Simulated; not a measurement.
# CrO3Y, PBEsol: a self-consistent calculation at fixed positions

Program: an electronic-structure code (development build), plane waves with its own PAW datasets. The cell is a known structure type with other elements put in, at an estimated volume. It was generated, and needn't be a real material.

## Input

Lengths are in Å, energies in eV and positions fractional. Keys for the starting density, mixing and convergence are left out.

```yaml
crystal:
  lattice:
    - [4.01843232, 0.0, 0.0]
    - [0.0, 4.01843232, 0.0]
    - [0.0, 0.0, 4.01843232]
  atoms:
    - { symbol: Cr, position: [0.0, 0.0, 0.0], spin: -2.93 }
    - { symbol: O, position: [0.5, 0.0, 0.0], spin: 0.6 }
    - { symbol: O, position: [0.0, 0.5, 0.0], spin: 0.6 }
    - { symbol: O, position: [0.0, 0.0, 0.5], spin: 0.6 }
    - { symbol: "Y", position: [0.5, 0.5, 0.5], spin: 0.6 }
kpoints:
  mp_grid: { grid: [5, 5, 5], shift: [0.0, 0.0, 0.0] }
magnetization:
  spin_polarized: true
scf:
  occupations: { method: gaussian, width: 0.0773 }
  lower_state_search: "off"
hamiltonian:
  pseudopotentials: { kind: paw }
  xc: pbesol
basis:
  ecutwfc: 420
```

## Result

- Free energy: -8830.9583 eV per cell, -1766.1917 eV per atom (its zero depends on the PAW datasets)
- Valence electrons: 43
- Spin: collinear
- Total spin moment of the cell: about -3.0 μB

Electrons near each atom are the smooth valence density's integral over a sphere (radii in Å: Cr 1.40, O 0.95, Y 1.40). The spheres may overlap, only waves up to 11 Å⁻¹ are summed, and the values aren't ionic charges. The spin moments are the program's own, from other spheres that don't overlap.

| Atom | Electrons | Spin moment, μB |
|---|---|---|
| Cr 1 | 13.95 | -2.34 |
| O 2 | 5.62 | -0.02 |
| O 3 | 5.62 | -0.02 |
| O 4 | 5.62 | -0.02 |
| Y 5 | 8.47 | -0.04 |

Long-wave Fourier components of the smooth valence density, as its integral over the cell times exp(-iG·r), in electrons:

| h k l | d, Å | Re | Im |
|---|---|---|---|
| 0 0 1 | 4.018 | 9.27 | 0.00 |
| 0 1 0 | 4.018 | 9.27 | 0.00 |
| 1 0 0 | 4.018 | 9.27 | 0.00 |
| 0 1 1 | 2.841 | 9.44 | 0.00 |
| 0 1 -1 | 2.841 | 9.44 | 0.00 |
| 1 0 1 | 2.841 | 9.44 | 0.00 |
| 1 0 -1 | 2.841 | 9.44 | 0.00 |
| 1 1 0 | 2.841 | 9.44 | 0.00 |
| 1 -1 0 | 2.841 | 9.44 | 0.00 |
| 1 1 1 | 2.320 | -6.83 | 0.00 |
| 1 1 -1 | 2.320 | -6.83 | 0.00 |
| 1 -1 1 | 2.320 | -6.83 | 0.00 |
| 1 -1 -1 | 2.320 | -6.83 | 0.00 |
| 0 0 2 | 2.009 | 18.5 | 0.00 |

This state isn't known to be the ground state.
